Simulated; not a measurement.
# PdAg3CoGe2S7, PBE: a self-consistent calculation at fixed positions

Program: an electronic-structure code (development build), plane waves with its own PAW datasets. The cell is a crystal's, with a point defect. It was generated, and needn't be a real material.

## Input

Lengths are in Å, energies in eV and positions fractional. Keys for the starting density, mixing and convergence are left out.

```yaml
crystal:
  lattice:
    - [-0.002586, 5.555334, -0.003555]
    - [6.100911, -2.780507, 0.002169]
    - [1.305501, 0.004876, -8.56147]
  atoms:
    - { symbol: Pd, position: [0.849891, 0.302349, 0.080982] }
    - { symbol: Ag, position: [0.561928, 0.728474, 0.935947] }
    - { symbol: Ag, position: [0.435605, 0.443954, 0.333909] }
    - { symbol: Ag, position: [0.011336, 0.600902, 0.609737] }
    - { symbol: Co, position: [0.72085, 0.027943, 0.515996] }
    - { symbol: Ge, position: [0.161211, 0.857194, 0.193281] }
    - { symbol: Ge, position: [0.292811, 0.138381, 0.785252] }
    - { symbol: S, position: [0.981572, 0.991913, 0.99601] }
    - { symbol: S, position: [0.535041, 0.130189, 0.287283] }
    - { symbol: S, position: [0.388969, 0.8338, 0.716041] }
    - { symbol: S, position: [0.24751, 0.575104, 0.152317] }
    - { symbol: S, position: [0.695067, 0.454941, 0.847407] }
    - { symbol: S, position: [0.837088, 0.732754, 0.423464] }
    - { symbol: S, position: [0.115832, 0.277313, 0.604898] }
kpoints:
  mp_grid: { grid: [4, 3, 2], shift: [0.0, 0.5, 0.0] }
magnetization:
  spin_polarized: false
scf:
  occupations: { method: fermi_dirac }
  lower_state_search: "off"
hamiltonian:
  pseudopotentials: { kind: paw }
  xc: pbe
basis:
  ecutwfc: 420
```

## Result

- Free energy: -49774.7451 eV per cell, -3555.3389 eV per atom (its zero depends on the PAW datasets)
- Energy extrapolated to zero smearing: -49774.5675 eV per cell
- Valence electrons: 162
- k-points at the start of the run: 14
- Spin: not polarised

Electrons near each atom are the smooth valence density's integral over a sphere (radii in Å: Pd 1.40, Ag 1.40, Co 1.39, Ge 1.40, S 1.32). The spheres may overlap, only waves up to 11 Å⁻¹ are summed, and the values aren't ionic charges.

| Atom | Electrons |
|---|---|
| Pd 1 | 17.32 |
| Ag 2 | 18.35 |
| Ag 3 | 18.26 |
| Ag 4 | 18.44 |
| Co 5 | 16.36 |
| Ge 6 | 13.10 |
| Ge 7 | 13.04 |
| S 8 | 5.45 |
| S 9 | 5.42 |
| S 10 | 5.48 |
| S 11 | 5.72 |
| S 12 | 5.32 |
| S 13 | 5.48 |
| S 14 | 5.46 |

Long-wave Fourier components of the smooth valence density, as its integral over the cell times exp(-iG·r), in electrons:

| h k l | d, Å | Re | Im |
|---|---|---|---|
| 0 0 1 | 8.562 | -0.13 | -2.22 |
| 0 1 0 | 6.030 | -5.73 | 5.14 |
| 0 1 1 | 5.322 | -5.62 | 8.86 |
| 1 -1 0 | 5.048 | -5.88 | 3.70 |
| 1 0 0 | 5.044 | -3.55 | 3.51 |
| 0 1 -1 | 4.614 | 6.00 | -5.53 |
| 1 0 1 | 4.473 | -6.61 | 3.54 |
| 1 -1 -1 | 4.471 | 2.62 | 3.78 |
| 0 0 2 | 4.281 | 6.33 | -8.53 |
| 1 -1 1 | 4.235 | 2.48 | 0.91 |
| 1 0 -1 | 4.229 | -5.04 | -4.73 |
| 0 1 2 | 3.769 | 3.10 | 5.04 |
| 1 0 2 | 3.372 | 8.64 | -3.93 |
| 1 -1 -2 | 3.369 | -4.96 | -10.3 |

This state isn't known to be the ground state.
